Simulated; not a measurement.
# Lu2Si2Au2, r2SCAN: a self-consistent calculation at fixed positions

Program: an electronic-structure code (development build), plane waves with its own PAW datasets. The cell is strained, with displaced atoms. It was generated, and needn't be a real material.

## Input

Lengths are in Å, energies in eV and positions fractional. Keys for the starting density, mixing and convergence are left out.

```yaml
crystal:
  lattice:
    - [2.080843, 3.595562, -0.025618]
    - [-2.087965, 3.599674, -0.038338]
    - [0.021317, -0.061882, 7.023936]
  atoms:
    - { symbol: Lu, position: [0.972244, 0.998104, 0.002314] }
    - { symbol: Lu, position: [0.951781, 0.039718, 0.411602] }
    - { symbol: Si, position: [0.365058, 0.318134, 0.294979] }
    - { symbol: Si, position: [0.331014, 0.447658, 0.707374] }
    - { symbol: Au, position: [0.630615, 0.738143, 0.259621] }
    - { symbol: Au, position: [0.610414, 0.657107, 0.817632] }
kpoints:
  mp_grid: { grid: [5, 5, 3], shift: [0.0, 0.0, 0.0] }
magnetization:
  spin_polarized: false
scf:
  occupations: { method: tetrahedron }
  lower_state_search: "off"
hamiltonian:
  pseudopotentials: { kind: paw }
  xc: r2scan
basis:
  ecutwfc: 500
```

## Result

- Free energy: -57089.4707 eV per cell, -9514.9118 eV per atom (its zero depends on the PAW datasets)
- Valence electrons: 96
- k-points at the start of the run: 38
- Spin: not polarised

Electrons near each atom are the smooth valence density's integral over a sphere (radii in Å: Lu 1.40, Si 1.40, Au 1.40). The spheres may overlap, only waves up to 11 Å⁻¹ are summed, and the values aren't ionic charges.

| Atom | Electrons |
|---|---|
| Lu 1 | 23.13 |
| Lu 2 | 23.56 |
| Si 3 | 4.46 |
| Si 4 | 4.53 |
| Au 5 | 18.62 |
| Au 6 | 18.51 |

Long-wave Fourier components of the smooth valence density, as the integral over the cell of the density times exp(-iG·r), in electrons:

| h k l | d, Å | Re | Im |
|---|---|---|---|
| 0 0 1 | 7.023 | 7.75 | -13.9 |
| 0 1 0 | 3.610 | 26.6 | 18.2 |
| 1 0 0 | 3.604 | 15.2 | 24.7 |
| 1 1 0 | 3.597 | 26.6 | -15.5 |
| 0 0 2 | 3.511 | 2.40 | 28.0 |
| 0 1 -1 | 3.229 | 1.05 | 23.5 |
| 1 1 -1 | 3.225 | -0.21 | -1.04 |
| 1 0 -1 | 3.211 | -4.79 | 11.2 |
| 1 0 1 | 3.202 | 5.02 | -7.44 |
| 0 1 1 | 3.192 | 0.63 | -7.49 |
| 1 1 1 | 3.179 | 5.14 | -4.50 |
| 1 1 -2 | 2.535 | 21.8 | 4.22 |
| 0 1 -2 | 2.535 | 30.5 | -24.9 |
| 1 0 -2 | 2.520 | 43.2 | -11.8 |

This state isn't known to be the ground state.
